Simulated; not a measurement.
# N6ZrScAl6, a composed functional: a self-consistent calculation at fixed positions

Program: an electronic-structure code (development build), plane waves with its own PAW datasets. The cell is a crystal's, with a point defect. It was generated, and needn't be a real material.

## Input

Lengths are in Å, energies in eV and positions fractional. Keys for the starting density, mixing and convergence are left out.

```yaml
crystal:
  lattice:
    - [3.43054, -0.008415, -0.00571]
    - [-1.722558, 2.989858, 0.006987]
    - [-0.028551, 0.023856, 17.054503]
  atoms:
    - { symbol: "N", position: [0.250381, 0.649274, 0.252928] }
    - { symbol: "N", position: [0.693787, 0.347488, 0.740892] }
    - { symbol: "N", position: [0.269815, 0.634415, 0.580143] }
    - { symbol: "N", position: [0.695131, 0.377633, 0.094788] }
    - { symbol: "N", position: [0.377008, 0.701892, 0.916772] }
    - { symbol: "N", position: [0.603582, 0.329066, 0.420453] }
    - { symbol: Zr, position: [0.974759, 0.025308, 0.001082] }
    - { symbol: Sc, position: [0.001205, 0.012427, 0.501125] }
    - { symbol: Al, position: [0.350312, 0.723348, 0.134875] }
    - { symbol: Al, position: [0.567173, 0.307353, 0.62502] }
    - { symbol: Al, position: [0.232913, 0.645456, 0.384868] }
    - { symbol: Al, position: [0.654584, 0.350702, 0.867294] }
    - { symbol: Al, position: [0.336841, 0.675079, 0.737025] }
    - { symbol: Al, position: [0.666048, 0.383591, 0.241496] }
kpoints:
  mp_grid: { grid: [6, 6, 1], shift: [0.5, 0.0, 0.0] }
magnetization:
  spin_polarized: false
scf:
  occupations: { method: methfessel_paxton, width: 0.2785 }
  lower_state_search: "off"
hamiltonian:
  pseudopotentials: { kind: paw }
  xc: { exchange: b88, correlation: lyp }
basis:
  ecutwfc: 420
```

## Result

- Free energy: -11900.4881 eV per cell, -850.0349 eV per atom (its zero depends on the PAW datasets)
- Energy extrapolated to zero smearing: -11900.4854 eV per cell
- Valence electrons: 71
- k-points at the start of the run: 18
- Spin: not polarised

Electrons near each atom are the smooth valence density's integral over a sphere (radii in Å: N 1.02, Zr 1.40, Sc 1.40, Al 1.40). The spheres may overlap, only waves up to 11 Å⁻¹ are summed, and the values aren't ionic charges.

| Atom | Electrons |
|---|---|
| N 1 | 5.05 |
| N 2 | 5.03 |
| N 3 | 4.86 |
| N 4 | 4.85 |
| N 5 | 4.84 |
| N 6 | 4.89 |
| Zr 7 | 10.13 |
| Sc 8 | 9.89 |
| Al 9 | 2.65 |
| Al 10 | 2.63 |
| Al 11 | 2.48 |
| Al 12 | 2.30 |
| Al 13 | 2.69 |
| Al 14 | 2.86 |

Long-wave Fourier components of the smooth valence density, as its integral over the cell times exp(-iG·r), in electrons:

| h k l | d, Å | Re | Im |
|---|---|---|---|
| 0 0 1 | 17.054 | -0.17 | -0.19 |
| 0 0 2 | 8.527 | 15.7 | -1.66 |
| 0 0 3 | 5.685 | -0.69 | 0.03 |
| 0 0 4 | 4.264 | 13.3 | 2.12 |
| 0 0 5 | 3.411 | -2.08 | 0.80 |
| 0 1 0 | 2.986 | -0.75 | -0.86 |
| 1 -1 0 | 2.981 | 0.10 | 0.27 |
| 1 0 0 | 2.968 | 2.77 | -0.16 |
| 0 1 1 | 2.942 | 0.60 | 1.73 |
| 0 1 -1 | 2.939 | -0.12 | 0.35 |
| 1 -1 -1 | 2.938 | 0.43 | 2.10 |
| 1 -1 1 | 2.934 | -1.77 | 2.62 |
| 1 0 -1 | 2.925 | 0.21 | 3.92 |
| 1 0 1 | 2.924 | -2.08 | 1.90 |

This state isn't known to be the ground state.
